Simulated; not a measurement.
# F4Bi2K2, a composed functional: a self-consistent calculation at fixed positions

Program: an electronic-structure code (development build), plane waves with its own PAW datasets. The cell is a known structure type with other elements put in, then strained and with its atoms displaced. It was generated, and needn't be a real material.

## Input

Lengths are in Å, energies in eV and positions fractional. Keys for the starting density, mixing and convergence are left out.

```yaml
crystal:
  lattice:
    - [3.929588, 4.106502, -0.063495]
    - [3.918929, -4.095941, -0.005973]
    - [3.470168, 0.040283, -5.109443]
  atoms:
    - { symbol: F, position: [0.55483, 0.933027, 0.694085] }
    - { symbol: F, position: [0.06645, 0.387033, 0.784752] }
    - { symbol: F, position: [0.489611, 0.061238, 0.282277] }
    - { symbol: F, position: [0.903216, 0.572494, 0.212779] }
    - { symbol: Bi, position: [0.124631, 0.829106, 0.792296] }
    - { symbol: Bi, position: [0.843108, 0.096615, 0.271186] }
    - { symbol: K, position: [0.566815, 0.383833, 0.837076] }
    - { symbol: K, position: [0.382271, 0.581735, 0.285422] }
kpoints:
  mp_grid: { grid: [4, 4, 4], shift: [0.5, 0.5, 0.5] }
magnetization:
  spin_polarized: false
scf:
  occupations: { method: gaussian, width: 0.016 }
  lower_state_search: "off"
hamiltonian:
  pseudopotentials: { kind: paw }
  xc: { exchange: r2scan, correlation: pbe }
basis:
  ecutwfc: 500
```

## Result

- Free energy: -31143.2138 eV per cell, -3892.9017 eV per atom (its zero depends on the PAW datasets)
- Energy extrapolated to zero smearing: -31143.2137 eV per cell
- Valence electrons: 76
- k-points at the start of the run: 32
- Spin: not polarised

Electrons near each atom are the smooth valence density's integral over a sphere (radii in Å: F 0.96, Bi 1.40, K 1.40). The spheres may overlap, only waves up to 11 Å⁻¹ are summed, and the values aren't ionic charges.

| Atom | Electrons |
|---|---|
| F 1 | 6.76 |
| F 2 | 6.72 |
| F 3 | 6.82 |
| F 4 | 6.74 |
| Bi 5 | 12.76 |
| Bi 6 | 12.85 |
| K 7 | 7.85 |
| K 8 | 7.84 |

Long-wave Fourier components of the smooth valence density, as its integral over the cell times exp(-iG·r), in electrons:

| h k l | d, Å | Re | Im |
|---|---|---|---|
| 0 1 0 | 5.086 | 4.94 | 1.29 |
| 0 0 1 | 5.078 | 2.98 | -1.20 |
| 1 0 0 | 5.058 | 2.13 | 2.41 |
| 1 0 1 | 4.853 | 18.8 | 1.08 |
| 0 1 1 | 4.801 | -13.3 | -2.29 |
| 1 -1 0 | 4.101 | -14.2 | 2.52 |
| 1 1 1 | 3.912 | 7.30 | -0.50 |
| 1 1 0 | 3.227 | 4.38 | 7.26 |
| 1 -1 1 | 3.212 | 10.5 | -8.14 |
| 1 -1 -1 | 3.169 | -7.48 | -7.20 |
| 0 1 -1 | 2.995 | -1.42 | 0.71 |
| 1 1 2 | 2.985 | -5.66 | 8.28 |
| 1 0 -1 | 2.971 | -5.81 | -2.67 |
| 1 0 2 | 2.847 | 1.44 | -1.82 |

This state isn't known to be the ground state.
